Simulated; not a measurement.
# Hg2Sn4S8, PBE: a self-consistent calculation at fixed positions

Program: an electronic-structure code (development build), plane waves with its own PAW datasets. The cell is a known structure type with other elements put in, at an estimated volume. It was generated, and needn't be a real material.

## Input

Lengths are in Å, energies in eV and positions fractional. Keys for the starting density, mixing and convergence are left out.

```yaml
crystal:
  lattice:
    - [0.0, 5.370016, 5.370016]
    - [5.370016, 0.0, 5.370016]
    - [5.370016, 5.370016, 0.0]
  atoms:
    - { symbol: Hg, position: [0.0, 0.0, 0.0] }
    - { symbol: Hg, position: [0.25, 0.25, 0.25] }
    - { symbol: Sn, position: [0.625, 0.625, 0.625] }
    - { symbol: Sn, position: [0.125, 0.625, 0.625] }
    - { symbol: Sn, position: [0.625, 0.625, 0.125] }
    - { symbol: Sn, position: [0.625, 0.125, 0.625] }
    - { symbol: S, position: [0.388, 0.388, 0.388] }
    - { symbol: S, position: [0.414, 0.862, 0.862] }
    - { symbol: S, position: [0.388, 0.388, 0.836] }
    - { symbol: S, position: [0.862, 0.414, 0.862] }
    - { symbol: S, position: [0.836, 0.388, 0.388] }
    - { symbol: S, position: [0.862, 0.862, 0.862] }
    - { symbol: S, position: [0.388, 0.836, 0.388] }
    - { symbol: S, position: [0.862, 0.862, 0.414] }
kpoints:
  mp_grid: { grid: [3, 3, 3], shift: [0.0, 0.0, 0.0] }
magnetization:
  spin_polarized: false
scf:
  occupations: { method: fermi_dirac }
  lower_state_search: "off"
hamiltonian:
  pseudopotentials: { kind: paw }
  xc: pbe
basis:
  ecutwfc: 420
```

## Result

- Free energy: -58941.2569 eV per cell, -4210.0898 eV per atom (its zero depends on the PAW datasets)
- Energy extrapolated to zero smearing: -58941.1199 eV per cell
- Valence electrons: 144
- k-points at the start of the run: 4
- Spin: not polarised

Electrons near each atom are the smooth valence density's integral over a sphere (radii in Å: Hg 1.40, Sn 1.40, S 1.32). The spheres may overlap, only waves up to 11 Å⁻¹ are summed, and the values aren't ionic charges.

| Atom | Electrons |
|---|---|
| Hg 1 | 18.59 |
| Hg 2 | 18.59 |
| Sn 3 | 12.37 |
| Sn 4 | 12.37 |
| Sn 5 | 12.37 |
| Sn 6 | 12.37 |
| S 7 | 5.43 |
| S 8 | 5.43 |
| S 9 | 5.43 |
| S 10 | 5.43 |
| S 11 | 5.43 |
| S 12 | 5.43 |
| S 13 | 5.43 |
| S 14 | 5.43 |

Long-wave Fourier components of the smooth valence density, as its integral over the cell times exp(-iG·r), in electrons:

| h k l | d, Å | Re | Im |
|---|---|---|---|
| 0 0 1 | 6.201 | -2.63 | 2.63 |
| 0 1 0 | 6.201 | -2.63 | 2.63 |
| 1 0 0 | 6.201 | -2.63 | 2.63 |
| 1 1 1 | 6.201 | -2.63 | -2.63 |
| 0 1 -1 | 3.797 | 30.1 | 0.00 |
| 1 0 -1 | 3.797 | 30.1 | 0.00 |
| 1 1 2 | 3.797 | 30.1 | 0.00 |
| 1 2 1 | 3.797 | 30.1 | 0.00 |
| 1 -1 0 | 3.797 | 30.1 | 0.00 |
| 2 1 1 | 3.797 | 30.1 | 0.00 |
| 0 1 2 | 3.238 | 24.7 | 24.7 |
| 0 2 1 | 3.238 | 24.7 | 24.7 |
| 1 0 2 | 3.238 | 24.7 | 24.7 |
| 1 1 -1 | 3.238 | 24.7 | -24.7 |

This state isn't known to be the ground state.
